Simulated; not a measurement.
# LuAu2, PBE: a self-consistent calculation at fixed positions

Program: an electronic-structure code (development build), plane waves with its own PAW datasets. The cell is a known structure type with other elements put in, at an estimated volume. It was generated, and needn't be a real material.

## Input

Lengths are in Å, energies in eV and positions fractional. Keys for the starting density, mixing and convergence are left out.

```yaml
crystal:
  lattice:
    - [0.0, 3.612931, 0.0]
    - [3.612931, 0.0, 0.0]
    - [1.806466, 1.806466, -4.392781]
  atoms:
    - { symbol: Lu, position: [0.0, 0.0, 0.0] }
    - { symbol: Au, position: [0.342, 0.342, 0.316] }
    - { symbol: Au, position: [0.658, 0.658, 0.684] }
kpoints:
  mp_grid: { grid: [5, 5, 4], shift: [0.5, 0.5, 0.0] }
magnetization:
  spin_polarized: false
scf:
  occupations: { method: gaussian, width: 0.0172 }
  lower_state_search: "off"
hamiltonian:
  pseudopotentials: { kind: paw }
  xc: pbe
basis:
  ecutwfc: 420
```

## Result

- Free energy: -41033.4740 eV per cell, -13677.8247 eV per atom (its zero depends on the PAW datasets)
- Energy extrapolated to zero smearing: -41033.4735 eV per cell
- Valence electrons: 63
- k-points at the start of the run: 33
- Spin: not polarised

Electrons near each atom are the smooth valence density's integral over a sphere (radii in Å: Lu 1.40, Au 1.40). The spheres may overlap, only waves up to 11 Å⁻¹ are summed, and the values aren't ionic charges.

| Atom | Electrons |
|---|---|
| Lu 1 | 23.00 |
| Au 2 | 17.96 |
| Au 3 | 17.96 |

Long-wave Fourier components of the smooth valence density, as its integral over the cell times exp(-iG·r), in electrons:

| h k l | d, Å | Re | Im |
|---|---|---|---|
| 0 0 1 | 4.393 | 8.40 | 0.00 |
| 0 1 0 | 3.341 | 4.23 | 0.00 |
| 0 1 1 | 3.341 | 4.23 | 0.00 |
| 1 0 0 | 3.341 | 4.23 | 0.00 |
| 1 0 1 | 3.341 | 4.23 | 0.00 |
| 1 1 1 | 2.555 | 35.3 | 0.00 |
| 1 -1 0 | 2.555 | 35.3 | 0.00 |
| 0 1 2 | 2.275 | 31.0 | 0.00 |
| 0 1 -1 | 2.275 | 31.0 | 0.00 |
| 1 0 2 | 2.275 | 31.0 | 0.00 |
| 1 0 -1 | 2.275 | 31.0 | 0.00 |
| 1 1 0 | 2.208 | 7.24 | 0.00 |
| 1 1 2 | 2.208 | 7.24 | 0.00 |
| 1 -1 1 | 2.208 | 7.24 | 0.00 |

This state isn't known to be the ground state.
